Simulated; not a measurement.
# O6CoSr2Mo, PBE with spin-orbit coupling: a self-consistent calculation at fixed positions

Program: an electronic-structure code (development build), plane waves with its own PAW datasets. The cell is a known structure type with other elements put in, then strained and with its atoms displaced. It was generated, and needn't be a real material.

## Input

Lengths are in Å, energies in eV and positions fractional. Keys for the starting density, mixing and convergence are left out.

```yaml
crystal:
  lattice:
    - [-0.008301, 3.876265, 3.910155]
    - [4.147776, -0.075866, 3.97772]
    - [3.974778, 3.770832, 0.097132]
  atoms:
    - { symbol: O, position: [0.769091, 0.227842, 0.274063] }
    - { symbol: O, position: [0.250641, 0.751317, 0.255533] }
    - { symbol: O, position: [0.262718, 0.746497, 0.726494] }
    - { symbol: O, position: [0.72803, 0.25086, 0.766512] }
    - { symbol: O, position: [0.252574, 0.280385, 0.713857] }
    - { symbol: O, position: [0.781436, 0.764055, 0.230534] }
    - { symbol: Co, position: [0.525716, 0.514524, 0.47063] }
    - { symbol: Sr, position: [0.250115, 0.244885, 0.24986] }
    - { symbol: Sr, position: [0.742871, 0.763153, 0.726588] }
    - { symbol: Mo, position: [0.989837, 0.9876, 0.018526] }
kpoints:
  mp_grid: { grid: [4, 4, 4], shift: [0.0, 0.5, 0.0] }
magnetization:
  noncollinear: true
  spin_orbit: true
scf:
  occupations: { method: fermi_dirac }
hamiltonian:
  pseudopotentials: { kind: paw_fr }
  xc: pbe
basis:
  ecutwfc: 420
```

## Result

- Free energy: -20583.4080 eV per cell, -2058.3408 eV per atom (its zero depends on the PAW datasets)
- Energy extrapolated to zero smearing: -20583.3416 eV per cell
- Valence electrons: 87
- k-points at the start of the run: 32
- Spin: spinor wavefunctions, with every site's spin moment under 0.01 μB

Electrons near each atom are the smooth valence density's integral over a sphere (radii in Å: O 0.95, Co 1.39, Sr 1.40, Mo 1.40). The spheres may overlap, only waves up to 11 Å⁻¹ are summed, and the values aren't ionic charges.

| Atom | Electrons |
|---|---|
| O 1 | 5.69 |
| O 2 | 5.72 |
| O 3 | 5.64 |
| O 4 | 5.69 |
| O 5 | 5.63 |
| O 6 | 5.91 |
| Co 7 | 17.41 |
| Sr 8 | 8.04 |
| Sr 9 | 8.07 |
| Mo 10 | 13.74 |

Long-wave Fourier components of the smooth valence density, as the integral over the cell of the density times exp(-iG·r), in electrons:

| h k l | d, Å | Re | Im |
|---|---|---|---|
| 0 1 0 | 4.664 | -3.32 | 2.13 |
| 1 0 0 | 4.564 | -4.00 | 2.67 |
| 1 1 1 | 4.550 | -4.35 | 1.16 |
| 0 0 1 | 4.404 | -6.93 | -3.83 |
| 0 1 1 | 4.059 | 21.5 | -0.93 |
| 1 1 0 | 3.893 | 21.2 | 0.79 |
| 1 0 1 | 3.858 | 21.1 | -1.64 |
| 1 2 1 | 2.870 | 19.4 | 0.39 |
| 1 -1 0 | 2.863 | 19.4 | 0.67 |
| 1 0 -1 | 2.753 | 18.0 | 1.09 |
| 2 1 1 | 2.753 | 18.5 | -1.37 |
| 1 1 2 | 2.735 | 18.3 | 3.65 |
| 0 1 -1 | 2.728 | 18.0 | 0.03 |
| 0 2 1 | 2.486 | -5.87 | 0.33 |

A later search on this cell and these settings reached a state 10 meV per atom lower, so the state above isn't the ground state.
